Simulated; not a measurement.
# PtMnSb, r2SCAN +U: a self-consistent calculation at fixed positions

Program: an electronic-structure code (development build), plane waves with its own PAW datasets. The cell is a slab in vacuum. It was generated, and needn't be a real material.

## Input

Lengths are in Å, energies in eV and positions fractional. Keys for the starting density, mixing and convergence are left out.

```yaml
crystal:
  lattice:
    - [4.368507, 0.0, 0.0]
    - [0.033077, 4.399302, 0.0]
    - [0.0, 0.0, 18.90525736]
  atoms:
    - { symbol: Pt, position: [0.321051, 0.134907, 0.44961038] }
    - { symbol: Mn, position: [0.37486, 0.605202, 0.55038962] }
    - { symbol: Sb, position: [0.872017, 0.180481, 0.52183379] }
kpoints:
  mp_grid: { grid: [4, 4, 1], shift: [0.5, 0.0, 0.0] }
magnetization:
  spin_polarized: true
scf:
  occupations: { method: gaussian, width: 0.0438 }
hamiltonian:
  pseudopotentials: { kind: paw }
  xc: r2scan
  hubbard:
    projectors: all-electron-ortho-atomic
    sites: [{ species: Mn, l: d, u_eff: 3.75 }]
efield:
  axis: 3
  dipole_correction: true
basis:
  ecutwfc: 500
```

## Result

- Free energy: -22937.0386 eV per cell, -7645.6795 eV per atom (its zero depends on the PAW datasets)
- Energy extrapolated to zero smearing: -22937.0371 eV per cell
- Valence electrons: 48
- k-points at the start of the run: 8
- Spin: collinear
- Total spin moment of the cell: about 5.2 μB

Electrons near each atom are the smooth valence density's integral over a sphere (radii in Å: Pt 1.40, Mn 1.40, Sb 1.40). The spheres may overlap, only waves up to 11 Å⁻¹ are summed, and the values aren't ionic charges. The spin moments are the program's own, from other spheres that don't overlap.

| Atom | Electrons | Spin moment, μB |
|---|---|---|
| Pt 1 | 16.97 | 0.14 |
| Mn 2 | 13.60 | 4.77 |
| Sb 3 | 13.21 | -0.03 |

Eigenvalues of the Hubbard occupation matrices (spin up; spin down):

- Mn 2 3d: 0.99 1.00 1.00 1.00 1.00; 0.01 0.02 0.04 0.04 0.05

Long-wave Fourier components of the smooth valence density, as its integral over the cell times exp(-iG·r), in electrons:

| h k l | d, Å | Re | Im |
|---|---|---|---|
| 0 0 1 | 18.905 | -45.6 | 1.07 |
| 0 0 2 | 9.453 | 38.8 | -2.12 |
| 0 0 3 | 6.302 | -29.1 | 3.16 |
| 0 0 4 | 4.726 | 18.3 | -4.19 |
| 0 1 0 | 4.399 | 4.51 | -13.4 |
| 1 0 0 | 4.368 | -6.63 | -13.0 |
| 0 1 1 | 4.285 | -8.49 | 7.89 |
| 0 1 -1 | 4.285 | -0.29 | 18.1 |
| 1 0 1 | 4.256 | 3.59 | 12.2 |
| 1 0 -1 | 4.256 | 8.36 | 11.7 |
| 0 1 2 | 3.989 | 11.5 | -2.37 |
| 0 1 -2 | 3.989 | -3.40 | -21.1 |
| 1 0 2 | 3.965 | 0.25 | -9.54 |
| 1 0 -2 | 3.965 | -8.53 | -8.44 |

This state isn't known to be the ground state.
